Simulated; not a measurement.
# Mn4H8O8, PBE +U: a self-consistent calculation at fixed positions

Program: an electronic-structure code (development build), plane waves with its own PAW datasets. The cell is a known structure type with other elements put in, at an estimated volume. It was generated, and needn't be a real material.

## Input

Lengths are in Å, energies in eV and positions fractional. Keys for the starting density, mixing and convergence are left out.

```yaml
crystal:
  lattice:
    - [-0.0846159, 0.0, 3.18860457]
    - [10.61493794, 0.0, 0.0]
    - [2.61142603, 4.7897469, 1.59430178]
  atoms:
    - { symbol: Mn, position: [0.84746, 0.42373, 0.30508], spin: 4.5 }
    - { symbol: Mn, position: [0.84746, 0.92373, 0.30508], spin: 4.5 }
    - { symbol: Mn, position: [0.15254, 0.07627, 0.69492], spin: -4.5 }
    - { symbol: Mn, position: [0.15254, 0.57627, 0.69492], spin: -4.5 }
    - { symbol: H, position: [0.162532, 0.337957, 0.67609] }
    - { symbol: H, position: [0.162532, 0.837957, 0.67609] }
    - { symbol: H, position: [0.838622, 0.176002, 0.32391] }
    - { symbol: H, position: [0.838622, 0.676002, 0.32391] }
    - { symbol: H, position: [0.832, 0.25, 0.0] }
    - { symbol: H, position: [0.832, 0.75, 0.0] }
    - { symbol: O, position: [0.489, 0.0575, 0.0] }
    - { symbol: O, position: [0.489, 0.5575, 0.0] }
    - { symbol: O, position: [0.2154, 0.2997, 0.5592] }
    - { symbol: O, position: [0.2154, 0.7997, 0.5592] }
    - { symbol: O, position: [0.7746, 0.0793, 0.4408] }
    - { symbol: O, position: [0.7746, 0.5793, 0.4408] }
    - { symbol: H, position: [0.25, 0.333, 0.0] }
    - { symbol: H, position: [0.25, 0.833, 0.0] }
    - { symbol: O, position: [0.942, 0.3435, 0.0] }
    - { symbol: O, position: [0.942, 0.8435, 0.0] }
kpoints:
  mp_grid: { grid: [6, 2, 4], shift: [0.5, 0.0, 0.5] }
magnetization:
  spin_polarized: true
scf:
  occupations: { method: fermi_dirac, width: 0.0101 }
hamiltonian:
  pseudopotentials: { kind: paw }
  xc: pbe
  hubbard:
    projectors: all-electron-ortho-atomic
    sites: [{ species: Mn, l: d, u_eff: 2.36 }]
basis:
  ecutwfc: 420
```

## Result

- Free energy: -20256.7005 eV per cell, -1012.8350 eV per atom (its zero depends on the PAW datasets)
- Energy extrapolated to zero smearing: -20256.7005 eV per cell
- Valence electrons: 116
- k-points at the start of the run: 24
- Spin: collinear
- Total spin moment of the cell: about 0.0 μB

Electrons near each atom are the smooth valence density's integral over a sphere (radii in Å: Mn 1.40, H 0.66, O 0.95). The spheres may overlap, only waves up to 11 Å⁻¹ are summed, and the values aren't ionic charges. The spin moments are the program's own, from other spheres that don't overlap.

| Atom | Electrons | Spin moment, μB |
|---|---|---|
| Mn 1 | 14.28 | 4.08 |
| Mn 2 | 14.28 | 4.08 |
| Mn 3 | 14.28 | -4.08 |
| Mn 4 | 14.28 | -4.08 |
| H 5 | 1.25 | 0.00 |
| H 6 | 1.25 | 0.00 |
| H 7 | 1.25 | 0.00 |
| H 8 | 1.25 | 0.00 |
| H 9 | 0.86 | 0.00 |
| H 10 | 0.86 | 0.00 |
| O 11 | 5.60 | 0.00 |
| O 12 | 5.60 | 0.00 |
| O 13 | 5.97 | 0.01 |
| O 14 | 5.97 | 0.01 |
| O 15 | 5.97 | -0.01 |
| O 16 | 5.97 | -0.01 |
| H 17 | 0.99 | 0.00 |
| H 18 | 0.99 | 0.00 |
| O 19 | 5.98 | 0.00 |
| O 20 | 5.98 | 0.00 |

Long-wave Fourier components of the smooth valence density, as the integral over the cell of the density times exp(-iG·r), in electrons:

| h k l | d, Å | Re | Im |
|---|---|---|---|
| 0 0 1 | 4.790 | -14.1 | 0.00 |
| 0 2 0 | 4.641 | 26.5 | 0.86 |
| 0 2 1 | 4.641 | 26.5 | 0.86 |
| 1 0 0 | 3.025 | 28.1 | 2.53 |
| 1 0 1 | 3.025 | 28.1 | 2.53 |
| 1 -2 0 | 2.766 | 17.0 | -3.79 |
| 0 2 -1 | 2.736 | -27.6 | 9.04 |
| 0 2 2 | 2.736 | -27.6 | 9.04 |
| 1 2 1 | 2.702 | 12.8 | -0.80 |
| 0 4 1 | 2.653 | 36.9 | 1.83 |
| 1 -2 -1 | 2.395 | -7.41 | -22.4 |
| 1 -2 1 | 2.395 | -7.41 | -22.4 |
| 0 0 2 | 2.395 | -0.82 | 0.00 |
| 1 2 0 | 2.353 | -12.2 | 19.4 |

This state isn't known to be the ground state.
